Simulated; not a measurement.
# Th6Ge4, PBE: a self-consistent calculation at fixed positions

Program: an electronic-structure code (development build), plane waves with its own PAW datasets. The cell is strained, with displaced atoms. It was generated, and needn't be a real material.

## Input

Lengths are in Å, energies in eV and positions fractional. Keys for the starting density, mixing and convergence are left out.

```yaml
crystal:
  lattice:
    - [7.909502, 0.045274, 0.086835]
    - [0.045274, 8.002661, -0.106687]
    - [0.045804, -0.056275, 4.248752]
  atoms:
    - { symbol: Th, position: [0.031082, 0.981935, 0.029467] }
    - { symbol: Th, position: [0.457717, 0.486056, 0.113781] }
    - { symbol: Th, position: [0.20108, 0.687522, 0.558829] }
    - { symbol: Th, position: [0.329199, 0.163838, 0.476827] }
    - { symbol: Th, position: [0.824934, 0.355887, 0.513403] }
    - { symbol: Th, position: [0.656088, 0.813898, 0.440689] }
    - { symbol: Ge, position: [0.372886, 0.876742, 0.030349] }
    - { symbol: Ge, position: [0.10414, 0.378829, 0.979948] }
    - { symbol: Ge, position: [0.636062, 0.061491, 0.965385] }
    - { symbol: Ge, position: [0.87261, 0.645146, 0.95318] }
kpoints:
  mp_grid: { grid: [3, 3, 4], shift: [0.0, 0.5, 0.0] }
magnetization:
  spin_polarized: false
scf:
  occupations: { method: gaussian, width: 0.0755 }
  lower_state_search: "off"
hamiltonian:
  pseudopotentials: { kind: paw }
  xc: pbe
basis:
  ecutwfc: 420
```

## Result

- Free energy: -96585.9331 eV per cell, -9658.5933 eV per atom (its zero depends on the PAW datasets)
- Energy extrapolated to zero smearing: -96585.9200 eV per cell
- Valence electrons: 128
- k-points at the start of the run: 19
- Spin: not polarised

Electrons near each atom are the smooth valence density's integral over a sphere (radii in Å: Th 1.40, Ge 1.40). The spheres may overlap, only waves up to 11 Å⁻¹ are summed, and the values aren't ionic charges.

| Atom | Electrons |
|---|---|
| Th 1 | 8.65 |
| Th 2 | 8.69 |
| Th 3 | 8.69 |
| Th 4 | 8.58 |
| Th 5 | 8.50 |
| Th 6 | 8.64 |
| Ge 7 | 13.35 |
| Ge 8 | 13.05 |
| Ge 9 | 13.07 |
| Ge 10 | 13.09 |

Long-wave Fourier components of the smooth valence density, as its integral over the cell times exp(-iG·r), in electrons:

| h k l | d, Å | Re | Im |
|---|---|---|---|
| 0 1 0 | 8.000 | 3.05 | 7.92 |
| 1 0 0 | 7.908 | -0.85 | -3.83 |
| 1 1 0 | 5.657 | -19.0 | -2.53 |
| 1 -1 0 | 5.591 | -15.0 | 3.12 |
| 0 0 1 | 4.247 | 30.9 | -0.88 |
| 0 2 0 | 4.000 | 5.07 | 6.76 |
| 2 0 0 | 3.954 | -2.62 | 2.06 |
| 0 1 -1 | 3.793 | 4.90 | 5.92 |
| 1 0 1 | 3.776 | 0.90 | 7.83 |
| 0 1 1 | 3.710 | 5.32 | 2.07 |
| 1 0 -1 | 3.708 | 7.55 | -8.41 |
| 1 2 0 | 3.587 | 7.39 | 2.94 |
| 2 1 0 | 3.561 | -14.2 | -9.68 |
| 1 -2 0 | 3.553 | -17.7 | 2.24 |

This state isn't known to be the ground state.
